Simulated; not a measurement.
# Cu2Ge2Ce2, PBE: a self-consistent calculation at fixed positions

Program: an electronic-structure code (development build), plane waves with its own PAW datasets. The cell is a crystal's, with a point defect. It was generated, and needn't be a real material.

## Input

Lengths are in Å, energies in eV and positions fractional. Keys for the starting density, mixing and convergence are left out.

```yaml
crystal:
  lattice:
    - [2.278437, 3.788842, -0.004048]
    - [-2.217442, 3.753627, 0.032982]
    - [-0.065886, 0.029722, 7.941295]
  atoms:
    - { symbol: Cu, position: [0.328747, 0.367805, 0.225992] }
    - { symbol: Ge, position: [0.65809, 0.677982, 0.720435] }
    - { symbol: Ge, position: [0.329946, 0.32495, 0.758317] }
    - { symbol: Cu, position: [0.702473, 0.662644, 0.274381] }
    - { symbol: Ce, position: [0.005641, 0.997862, 0.004371] }
    - { symbol: Ce, position: [0.981664, 0.008578, 0.498639] }
kpoints:
  mp_grid: { grid: [5, 5, 3], shift: [0.0, 0.5, 0.5] }
magnetization:
  spin_polarized: false
scf:
  occupations: { method: fermi_dirac }
  lower_state_search: "off"
hamiltonian:
  pseudopotentials: { kind: paw }
  xc: pbe
basis:
  ecutwfc: 420
```

## Result

- Free energy: -34993.4018 eV per cell, -5832.2336 eV per atom (its zero depends on the PAW datasets)
- Energy extrapolated to zero smearing: -34993.1471 eV per cell
- Valence electrons: 90
- k-points at the start of the run: 38
- Spin: not polarised

Electrons near each atom are the smooth valence density's integral over a sphere (radii in Å: Cu 1.40, Ge 1.40, Ce 1.40). The spheres may overlap, only waves up to 11 Å⁻¹ are summed, and the values aren't ionic charges.

| Atom | Electrons |
|---|---|
| Cu 1 | 18.45 |
| Ge 2 | 13.05 |
| Ge 3 | 13.04 |
| Cu 4 | 18.44 |
| Ce 5 | 9.28 |
| Ce 6 | 9.31 |

Long-wave Fourier components of the smooth valence density, as the integral over the cell of the density times exp(-iG·r), in electrons:

| h k l | d, Å | Re | Im |
|---|---|---|---|
| 0 0 1 | 7.940 | -1.79 | -10.3 |
| 0 0 2 | 3.970 | -38.9 | -3.06 |
| 1 0 0 | 3.889 | -10.7 | 1.31 |
| 0 1 0 | 3.834 | -16.1 | 1.67 |
| 1 1 0 | 3.771 | -15.0 | 3.04 |
| 1 0 -1 | 3.507 | -1.31 | -8.22 |
| 1 0 1 | 3.478 | 2.10 | -6.36 |
| 0 1 1 | 3.478 | 2.08 | 3.31 |
| 0 1 -1 | 3.429 | -1.57 | -14.5 |
| 1 1 1 | 3.417 | 4.63 | 9.38 |
| 1 1 -1 | 3.396 | -1.67 | 1.76 |
| 1 0 -2 | 2.793 | 31.4 | -1.80 |
| 0 1 2 | 2.783 | 29.0 | 0.23 |
| 1 0 2 | 2.764 | 23.0 | 2.09 |

This state isn't known to be the ground state. Spin polarisation was switched off, and a magnetic state may lie much lower.
